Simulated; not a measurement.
# Cu2O4Rb2, r2SCAN +U: a self-consistent calculation at fixed positions

Program: an electronic-structure code (development build), plane waves with its own PAW datasets. The cell matches entry 1527506 of the Crystallography Open Database, at 1.041 times its volume per atom.

## Input

Lengths are in Å, energies in eV and positions fractional. Keys for the starting density, mixing and convergence are left out.

```yaml
crystal:
  lattice:
    - [2.42242971, 6.09154919, 0.0]
    - [2.42242971, -6.09154919, 0.0]
    - [0.0, 0.0, -5.50367922]
  atoms:
    - { symbol: Cu, position: [0.0, 0.0, 0.75] }
    - { symbol: Cu, position: [0.0, 0.0, 0.25] }
    - { symbol: O, position: [0.104, 0.896, 0.0] }
    - { symbol: O, position: [0.896, 0.104, 0.5] }
    - { symbol: O, position: [0.896, 0.104, 0.0] }
    - { symbol: O, position: [0.104, 0.896, 0.5] }
    - { symbol: Rb, position: [0.308, 0.692, 0.75] }
    - { symbol: Rb, position: [0.692, 0.308, 0.25] }
kpoints:
  mp_grid: { grid: [4, 4, 3], shift: [0.5, 0.5, 0.5] }
magnetization:
  spin_polarized: true
scf:
  occupations: { method: fermi_dirac, width: 0.0415 }
hamiltonian:
  pseudopotentials: { kind: paw }
  xc: r2scan
  hubbard:
    projectors: all-electron-ortho-atomic
    sites: [{ species: Cu, l: d, u_eff: 3.4 }]
basis:
  ecutwfc: 500
```

## Result

- Free energy: -22089.4498 eV per cell, -2761.1812 eV per atom (its zero depends on the PAW datasets)
- Energy extrapolated to zero smearing: -22089.4498 eV per cell
- Valence electrons: 80
- k-points at the start of the run: 12
- Spin: collinear, with every site's spin moment under 0.01 μB

Electrons near each atom are the smooth valence density's integral over a sphere (radii in Å: Cu 1.40, O 0.95, Rb 1.40). The spheres may overlap, only waves up to 11 Å⁻¹ are summed, and the values aren't ionic charges.

| Atom | Electrons |
|---|---|
| Cu 1 | 19.56 |
| Cu 2 | 19.56 |
| O 3 | 5.61 |
| O 4 | 5.61 |
| O 5 | 5.61 |
| O 6 | 5.61 |
| Rb 7 | 7.48 |
| Rb 8 | 7.48 |

Long-wave Fourier components of the smooth valence density, as its integral over the cell times exp(-iG·r), in electrons:

| h k l | d, Å | Re | Im |
|---|---|---|---|
| 1 -1 0 | 6.091 | 30.3 | 0.00 |
| 0 1 0 | 4.502 | 45.8 | 0.00 |
| 1 0 0 | 4.502 | 45.8 | 0.00 |
| 1 -1 1 | 4.084 | -7.63 | 0.00 |
| 1 -1 -1 | 4.084 | 7.63 | 0.00 |
| 0 1 1 | 3.485 | -9.31 | 0.00 |
| 0 1 -1 | 3.485 | 9.31 | 0.00 |
| 1 0 1 | 3.485 | 9.31 | 0.00 |
| 1 0 -1 | 3.485 | -9.31 | 0.00 |
| 1 -2 0 | 3.112 | 29.9 | 0.00 |
| 2 -1 0 | 3.112 | 29.9 | 0.00 |
| 2 -2 0 | 3.046 | 14.0 | 0.00 |
| 0 0 2 | 2.752 | -18.0 | 0.00 |
| 1 -2 1 | 2.709 | -3.36 | 0.00 |

This state isn't known to be the ground state.
